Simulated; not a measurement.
# SnAuMg, PBE: a self-consistent calculation at fixed positions

Program: an electronic-structure code (development build), plane waves with its own PAW datasets. The cell matches entry 7209392 of the Crystallography Open Database, at 1.009 times its volume per atom.

## Input

Lengths are in Å, energies in eV and positions fractional. Keys for the starting density, mixing and convergence are left out.

```yaml
crystal:
  lattice:
    - [0.0, 3.21462, 3.21462]
    - [3.21462, 0.0, 3.21462]
    - [3.21462, 3.21462, 0.0]
  atoms:
    - { symbol: Sn, position: [0.0, 0.0, 0.0] }
    - { symbol: Au, position: [0.25, 0.25, 0.25] }
    - { symbol: Mg, position: [0.5, 0.5, 0.5] }
kpoints:
  mp_grid: { grid: [5, 5, 5], shift: [0.0, 0.0, 0.0] }
magnetization:
  spin_polarized: false
scf:
  occupations: { method: fermi_dirac }
  lower_state_search: "off"
hamiltonian:
  pseudopotentials: { kind: paw }
  xc: pbe
basis:
  ecutwfc: 420
```

## Result

- Free energy: -21098.7304 eV per cell, -7032.9101 eV per atom (its zero depends on the PAW datasets)
- Energy extrapolated to zero smearing: -21098.7188 eV per cell
- Valence electrons: 43
- k-points at the start of the run: 10
- Spin: not polarised

Electrons near each atom are the smooth valence density's integral over a sphere (radii in Å: Sn 1.40, Au 1.40, Mg 1.40). The spheres may overlap, only waves up to 11 Å⁻¹ are summed, and the values aren't ionic charges.

| Atom | Electrons |
|---|---|
| Sn 1 | 12.31 |
| Au 2 | 18.02 |
| Mg 3 | 8.96 |

Long-wave Fourier components of the smooth valence density, as its integral over the cell times exp(-iG·r), in electrons:

| h k l | d, Å | Re | Im |
|---|---|---|---|
| 0 1 0 | 3.712 | 1.85 | -13.7 |
| 1 0 0 | 3.712 | 1.85 | -13.7 |
| 0 0 1 | 3.712 | 1.85 | -13.7 |
| 1 1 1 | 3.712 | 1.85 | 13.7 |
| 0 1 1 | 3.215 | 3.50 | 0.00 |
| 1 0 1 | 3.215 | 3.50 | 0.00 |
| 1 1 0 | 3.215 | 3.50 | 0.00 |
| 1 -1 0 | 2.273 | 20.8 | 0.00 |
| 0 1 -1 | 2.273 | 20.8 | 0.00 |
| 1 0 -1 | 2.273 | 20.8 | 0.00 |
| 1 2 1 | 2.273 | 20.8 | 0.00 |
| 2 1 1 | 2.273 | 20.8 | 0.00 |
| 1 1 2 | 2.273 | 20.8 | 0.00 |
| 0 2 1 | 1.938 | -0.64 | 6.56 |

This state isn't known to be the ground state.
